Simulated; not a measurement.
# Cl6Br2SbI3, a composed functional: a self-consistent calculation at fixed positions

Program: an electronic-structure code (development build), plane waves with its own PAW datasets. The cell is strained, with displaced atoms. It was generated, and needn't be a real material.

## Input

Lengths are in Å, energies in eV and positions fractional. Keys for the starting density, mixing and convergence are left out.

```yaml
crystal:
  lattice:
    - [7.199902, -0.076691, 0.079295]
    - [1.047161, 7.217872, -0.025668]
    - [1.039223, 0.079447, 7.852342]
  atoms:
    - { symbol: Cl, position: [0.687704, 0.683226, 0.430117] }
    - { symbol: Cl, position: [0.273878, 0.315769, 0.588809] }
    - { symbol: Cl, position: [0.832715, 0.172935, 0.522857] }
    - { symbol: Cl, position: [0.154675, 0.767912, 0.477443] }
    - { symbol: Br, position: [0.461454, 0.251151, 0.883108] }
    - { symbol: Br, position: [0.510331, 0.78007, 0.047537] }
    - { symbol: Sb, position: [0.976333, 0.47415, 0.513958] }
    - { symbol: I, position: [0.638939, 0.222199, 0.158001] }
    - { symbol: I, position: [0.371413, 0.776126, 0.823067] }
    - { symbol: I, position: [0.014138, 0.006654, 0.001831] }
    - { symbol: Cl, position: [0.096351, 0.470524, 0.218785] }
    - { symbol: Cl, position: [0.915894, 0.518688, 0.820313] }
kpoints:
  mp_grid: { grid: [3, 3, 3], shift: [0.0, 0.0, 0.5] }
magnetization:
  spin_polarized: false
scf:
  occupations: { method: fermi_dirac, width: 0.1165 }
  lower_state_search: "off"
hamiltonian:
  pseudopotentials: { kind: paw }
  xc: { exchange: r2scan, correlation: pbesol }
basis:
  ecutwfc: 500
```

## Result

- Free energy: -41242.3820 eV per cell, -3436.8652 eV per atom (its zero depends on the PAW datasets)
- Energy extrapolated to zero smearing: -41242.3656 eV per cell
- Valence electrons: 122
- k-points at the start of the run: 14
- Spin: not polarised

Electrons near each atom are the smooth valence density's integral over a sphere (radii in Å: Cl 1.28, Br 1.40, Sb 1.40, I 1.40). The spheres may overlap, only waves up to 11 Å⁻¹ are summed, and the values aren't ionic charges.

| Atom | Electrons |
|---|---|
| Cl 1 | 6.15 |
| Cl 2 | 6.21 |
| Cl 3 | 6.13 |
| Cl 4 | 6.17 |
| Br 5 | 5.93 |
| Br 6 | 6.37 |
| Sb 7 | 12.85 |
| I 8 | 14.87 |
| I 9 | 15.19 |
| I 10 | 14.92 |
| Cl 11 | 6.22 |
| Cl 12 | 6.19 |

Long-wave Fourier components of the smooth valence density, as its integral over the cell times exp(-iG·r), in electrons:

| h k l | d, Å | Re | Im |
|---|---|---|---|
| 0 0 1 | 7.841 | 8.00 | 4.36 |
| 0 1 0 | 7.229 | -5.28 | -2.55 |
| 1 0 0 | 7.067 | 10.1 | -0.39 |
| 1 0 1 | 5.658 | 0.66 | -3.75 |
| 1 1 0 | 5.420 | 9.06 | -4.48 |
| 0 1 1 | 5.332 | 12.6 | -1.00 |
| 0 1 -1 | 5.298 | 40.0 | 1.03 |
| 1 0 -1 | 4.918 | -31.5 | 0.03 |
| 1 -1 0 | 4.752 | -24.2 | 3.22 |
| 1 1 1 | 4.713 | 39.4 | -1.98 |
| 1 1 -1 | 4.241 | 8.82 | 1.70 |
| 1 -1 1 | 4.236 | 5.27 | -2.50 |
| 0 0 2 | 3.920 | 20.6 | -0.45 |
| 1 -1 -1 | 3.911 | 11.7 | -2.30 |

This state isn't known to be the ground state.
